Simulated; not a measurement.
# Bi2Fe2Te, PBE0: a self-consistent calculation at fixed positions

Program: an electronic-structure code (development build), plane waves with its own PAW datasets. The cell is a known structure type with other elements put in, at an estimated volume. It was generated, and needn't be a real material.

## Input

Lengths are in Å, energies in eV and positions fractional. Keys for the starting density, mixing and convergence are left out.

```yaml
crystal:
  lattice:
    - [3.943775, 0.0, 0.0]
    - [-1.971887, 3.415414, 0.0]
    - [-1.971887, 1.138471, 9.156883]
  atoms:
    - { symbol: Bi, position: [0.39806, 0.60194, 0.19418] }
    - { symbol: Bi, position: [0.60194, 0.39806, 0.80582] }
    - { symbol: Fe, position: [0.2116, 0.7884, 0.6348] }
    - { symbol: Fe, position: [0.7884, 0.2116, 0.3652] }
    - { symbol: Te, position: [0.0, 0.0, 0.0] }
kpoints:
  mp_grid: { grid: [3, 3, 1], shift: [0, 0, 0] }
magnetization:
  spin_polarized: false
scf:
  occupations: { method: fermi_dirac }
hamiltonian:
  pseudopotentials: { kind: paw }
  xc: pbe0
basis:
  ecutwfc: 420
```

## Result

The hybrid ran on the mesh above. Its free energy and density were then corrected to a 5×5×2 mesh, by adding the change that a PBE run showed between the two meshes.

- Free energy: -40725.5579 eV per cell, -8145.1116 eV per atom (its zero depends on the PAW datasets)
- Valence electrons: 78
- k-points at the start of the run: 4
- Spin: not polarised

Electrons near each atom are the smooth valence density's integral over a sphere (radii in Å: Bi 1.40, Fe 1.40, Te 1.40). The spheres may overlap, only waves up to 11 Å⁻¹ are summed, and the values aren't ionic charges.

| Atom | Electrons |
|---|---|
| Bi 1 | 12.98 |
| Bi 2 | 12.98 |
| Fe 3 | 15.16 |
| Fe 4 | 15.16 |
| Te 5 | 14.27 |

Long-wave Fourier components of the smooth valence density, as its integral over the cell times exp(-iG·r), in electrons:

| h k l | d, Å | Re | Im |
|---|---|---|---|
| 0 0 1 | 9.157 | 4.06 | 0.00 |
| 0 0 2 | 4.578 | -8.05 | 0.00 |
| 0 1 0 | 3.389 | 1.82 | 0.00 |
| 1 0 0 | 3.389 | 1.82 | 0.00 |
| 1 -1 -1 | 3.389 | 1.98 | 0.00 |
| 0 1 1 | 3.314 | -6.23 | 0.00 |
| 1 -1 0 | 3.314 | -6.34 | 0.00 |
| 1 0 -1 | 3.314 | -6.23 | 0.00 |
| 0 1 -1 | 3.058 | 9.42 | 0.00 |
| 1 0 1 | 3.058 | 9.42 | 0.00 |
| 1 -1 -2 | 3.058 | 9.17 | 0.00 |
| 0 0 3 | 3.052 | 14.6 | 0.00 |
| 0 1 2 | 2.901 | 45.1 | 0.00 |
| 1 -1 1 | 2.901 | 45.1 | 0.00 |

A later search on this cell and these settings reached a state 122 meV per atom lower, so the state above isn't the ground state.
